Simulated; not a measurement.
# CoMnO2Bi2F2Ca2, a composed functional: a self-consistent calculation at fixed positions

Program: an electronic-structure code (development build), plane waves with its own PAW datasets. The cell is a stack of two films. It was generated, and needn't be a real material.

## Input

Lengths are in Å, energies in eV and positions fractional. Keys for the starting density, mixing and convergence are left out.

```yaml
crystal:
  lattice:
    - [3.392684, 0.008441, -0.008439]
    - [0.008441, 3.238171, 0.010751]
    - [-0.050211, 0.063967, 19.562823]
  atoms:
    - { symbol: Co, position: [0.020052, 0.648373, 0.030805], spin: 4.87 }
    - { symbol: Mn, position: [0.602559, 0.125878, 0.092335], spin: -4.0 }
    - { symbol: O, position: [0.232285, 0.60721, 0.787803] }
    - { symbol: O, position: [0.798955, 0.246889, 0.777017] }
    - { symbol: Bi, position: [0.201211, 0.174017, 0.697189] }
    - { symbol: Bi, position: [0.778284, 0.630038, 0.852553] }
    - { symbol: F, position: [0.140147, 0.708827, 0.339929] }
    - { symbol: F, position: [0.553684, 0.228562, 0.342863] }
    - { symbol: Ca, position: [0.13175, 0.197238, 0.436643] }
    - { symbol: Ca, position: [0.698156, 0.727904, 0.249344] }
kpoints:
  mp_grid: { grid: [5, 6, 1], shift: [0.5, 0.5, 0.0] }
magnetization:
  spin_polarized: true
scf:
  occupations: { method: fermi_dirac }
  lower_state_search: "off"
hamiltonian:
  pseudopotentials: { kind: paw }
  xc: { exchange: { rpbe: 0.71, rpw86: 0.29 }, correlation: pbe }
basis:
  ecutwfc: 420
```

## Result

- Free energy: -40319.6297 eV per cell, -4031.9630 eV per atom (its zero depends on the PAW datasets)
- Valence electrons: 108
- Spin: collinear
- Total spin moment of the cell: about -5.6 μB

Electrons near each atom are the smooth valence density's integral over a sphere (radii in Å: Co 1.39, Mn 1.40, O 0.95, Bi 1.40, F 0.96, Ca 1.40). The spheres may overlap, only waves up to 11 Å⁻¹ are summed, and the values aren't ionic charges. The spin moments are the program's own, from other spheres that don't overlap.

| Atom | Electrons | Spin moment, μB |
|---|---|---|
| Co 1 | 16.15 | -1.85 |
| Mn 2 | 13.99 | -3.57 |
| O 3 | 5.80 | -0.01 |
| O 4 | 5.86 | -0.01 |
| Bi 5 | 12.82 | 0.00 |
| Bi 6 | 13.22 | 0.00 |
| F 7 | 6.73 | 0.00 |
| F 8 | 6.72 | 0.00 |
| Ca 9 | 8.39 | 0.00 |
| Ca 10 | 8.41 | 0.02 |

Long-wave Fourier components of the smooth valence density, as its integral over the cell times exp(-iG·r), in electrons:

| h k l | d, Å | Re | Im |
|---|---|---|---|
| 0 0 1 | 19.562 | 18.9 | 0.66 |
| 0 0 2 | 9.781 | -13.0 | 9.05 |
| 0 0 3 | 6.521 | 13.4 | -35.4 |
| 0 0 4 | 4.891 | 1.11 | -24.8 |
| 0 0 5 | 3.913 | -6.21 | -20.7 |
| 1 0 0 | 3.393 | 10.8 | 4.00 |
| 1 0 -1 | 3.346 | -2.99 | 7.26 |
| 1 0 1 | 3.340 | 9.42 | 26.5 |
| 0 0 6 | 3.260 | 2.59 | -12.8 |
| 0 1 0 | 3.238 | -5.19 | -0.10 |
| 1 0 -2 | 3.210 | 11.1 | -7.10 |
| 1 0 2 | 3.200 | 7.90 | 2.32 |
| 0 1 1 | 3.198 | -2.82 | 8.70 |
| 0 1 -1 | 3.191 | -13.4 | 21.3 |

This state isn't known to be the ground state.
